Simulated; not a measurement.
# B3Ti6, r2SCAN: a self-consistent calculation at fixed positions

Program: an electronic-structure code (development build), plane waves with its own PAW datasets. The cell is a known structure type with other elements put in, then strained and with its atoms displaced. It was generated, and needn't be a real material.

## Input

Lengths are in Å, energies in eV and positions fractional. Keys for the starting density, mixing and convergence are left out.

```yaml
crystal:
  lattice:
    - [3.150462, 5.438964, 0.000755]
    - [-3.153898, 5.440948, 0.000185]
    - [0.00028, 0.000266, 3.087333]
  atoms:
    - { symbol: B, position: [0.343049, 0.320708, 0.483029] }
    - { symbol: B, position: [0.680971, 0.651132, 0.498958] }
    - { symbol: Ti, position: [0.619041, 0.391999, 0.011903] }
    - { symbol: Ti, position: [0.413702, 0.992059, 0.001341] }
    - { symbol: Ti, position: [0.000765, 0.601208, 0.014107] }
    - { symbol: Ti, position: [0.237255, 0.76445, 0.514248] }
    - { symbol: Ti, position: [0.755647, 0.005564, 0.481722] }
    - { symbol: Ti, position: [0.003964, 0.247269, 0.491937] }
    - { symbol: B, position: [0.008447, 0.992778, 0.994798] }
kpoints:
  mp_grid: { grid: [4, 4, 6], shift: [0.0, 0.5, 0.0] }
magnetization:
  spin_polarized: false
scf:
  occupations: { method: fermi_dirac, width: 0.1118 }
  lower_state_search: "off"
hamiltonian:
  pseudopotentials: { kind: paw }
  xc: r2scan
basis:
  ecutwfc: 500
```

## Result

- Free energy: -15498.7237 eV per cell, -1722.0804 eV per atom (its zero depends on the PAW datasets)
- Energy extrapolated to zero smearing: -15498.5335 eV per cell
- Valence electrons: 81
- k-points at the start of the run: 48
- Spin: not polarised

Electrons near each atom are the smooth valence density's integral over a sphere (radii in Å: B 1.15, Ti 1.40). The spheres may overlap, only waves up to 11 Å⁻¹ are summed, and the values aren't ionic charges.

| Atom | Electrons |
|---|---|
| B 1 | 2.78 |
| B 2 | 2.84 |
| Ti 3 | 11.22 |
| Ti 4 | 11.18 |
| Ti 5 | 11.20 |
| Ti 6 | 11.55 |
| Ti 7 | 11.59 |
| Ti 8 | 11.57 |
| B 9 | 3.38 |

Long-wave Fourier components of the smooth valence density, as its integral over the cell times exp(-iG·r), in electrons:

| h k l | d, Å | Re | Im |
|---|---|---|---|
| 0 1 0 | 5.456 | 5.33 | -0.34 |
| 1 0 0 | 5.453 | 5.46 | 1.46 |
| 1 1 0 | 5.440 | 4.38 | -0.49 |
| 1 -1 0 | 3.152 | -14.3 | -2.44 |
| 1 2 0 | 3.144 | -11.5 | -0.73 |
| 2 1 0 | 3.143 | -10.6 | 2.35 |
| 0 0 1 | 3.087 | -1.53 | -1.99 |
| 0 2 0 | 2.728 | 3.59 | 1.25 |
| 2 0 0 | 2.727 | 3.74 | -1.71 |
| 2 2 0 | 2.720 | 4.52 | -0.29 |
| 0 1 -1 | 2.687 | -7.75 | 0.34 |
| 1 0 1 | 2.687 | -7.45 | 0.67 |
| 0 1 1 | 2.687 | -9.80 | 0.76 |
| 1 0 -1 | 2.686 | -10.5 | 1.40 |

This state isn't known to be the ground state.
